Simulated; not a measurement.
# O6Ti2Si2, a composed functional: a self-consistent calculation at fixed positions

Program: an electronic-structure code (development build), plane waves with its own PAW datasets. The cell is disordered. It was generated, and needn't be a real material.

## Input

Lengths are in Å, energies in eV and positions fractional. Keys for the starting density, mixing and convergence are left out.

```yaml
crystal:
  lattice:
    - [5.893803, 0.298755, -0.592094]
    - [-0.262251, 4.758308, -0.745042]
    - [-0.164067, -0.317659, 4.221823]
  atoms:
    - { symbol: O, position: [0.352158, 0.200572, 0.310483] }
    - { symbol: O, position: [0.629656, 0.733719, 0.100848] }
    - { symbol: O, position: [0.150735, 0.46006, 0.461089] }
    - { symbol: O, position: [0.804637, 0.724557, 0.534298] }
    - { symbol: O, position: [0.724527, 0.072539, 0.677086] }
    - { symbol: O, position: [0.75003, 0.426051, 0.888795] }
    - { symbol: Ti, position: [0.998893, 0.931783, 0.170909] }
    - { symbol: Ti, position: [0.357918, 0.905562, 0.732489] }
    - { symbol: Si, position: [0.683596, 0.321232, 0.324646] }
    - { symbol: Si, position: [0.104507, 0.38033, 0.916767] }
kpoints:
  mp_grid: { grid: [3, 4, 5], shift: [0.5, 0.5, 0.0] }
magnetization:
  spin_polarized: false
scf:
  occupations: { method: fermi_dirac, width: 0.0122 }
  lower_state_search: "off"
hamiltonian:
  pseudopotentials: { kind: paw }
  xc: { exchange: r2scan, correlation: pbe }
basis:
  ecutwfc: 500
```

## Result

- Free energy: -9682.0380 eV per cell, -968.2038 eV per atom (its zero depends on the PAW datasets)
- Energy extrapolated to zero smearing: -9682.0351 eV per cell
- Valence electrons: 68
- k-points at the start of the run: 30
- Spin: not polarised

Electrons near each atom are the smooth valence density's integral over a sphere (radii in Å: O 0.95, Ti 1.40, Si 1.40). The spheres may overlap, only waves up to 11 Å⁻¹ are summed, and the values aren't ionic charges.

| Atom | Electrons |
|---|---|
| O 1 | 5.58 |
| O 2 | 5.51 |
| O 3 | 5.55 |
| O 4 | 5.54 |
| O 5 | 5.57 |
| O 6 | 5.59 |
| Ti 7 | 10.56 |
| Ti 8 | 10.44 |
| Si 9 | 3.30 |
| Si 10 | 3.23 |

Long-wave Fourier components of the smooth valence density, as its integral over the cell times exp(-iG·r), in electrons:

| h k l | d, Å | Re | Im |
|---|---|---|---|
| 1 0 0 | 5.870 | 2.07 | 4.25 |
| 0 1 0 | 4.698 | 8.94 | 5.14 |
| 0 0 1 | 4.085 | -1.86 | 0.24 |
| 1 -1 0 | 3.707 | 2.55 | -4.59 |
| 1 1 0 | 3.630 | -6.06 | -2.58 |
| 1 0 -1 | 3.603 | 2.76 | 11.9 |
| 0 1 -1 | 3.500 | 2.99 | 1.06 |
| 1 1 -1 | 3.158 | 1.05 | -9.70 |
| 1 0 1 | 3.149 | -3.20 | -2.54 |
| 2 0 0 | 2.935 | -9.56 | 2.51 |
| 1 -1 1 | 2.875 | 1.00 | -20.9 |
| 0 1 1 | 2.786 | 0.14 | 3.09 |
| 1 -1 -1 | 2.632 | 4.77 | 14.0 |
| 2 0 -1 | 2.563 | 11.4 | 7.57 |

This state isn't known to be the ground state.
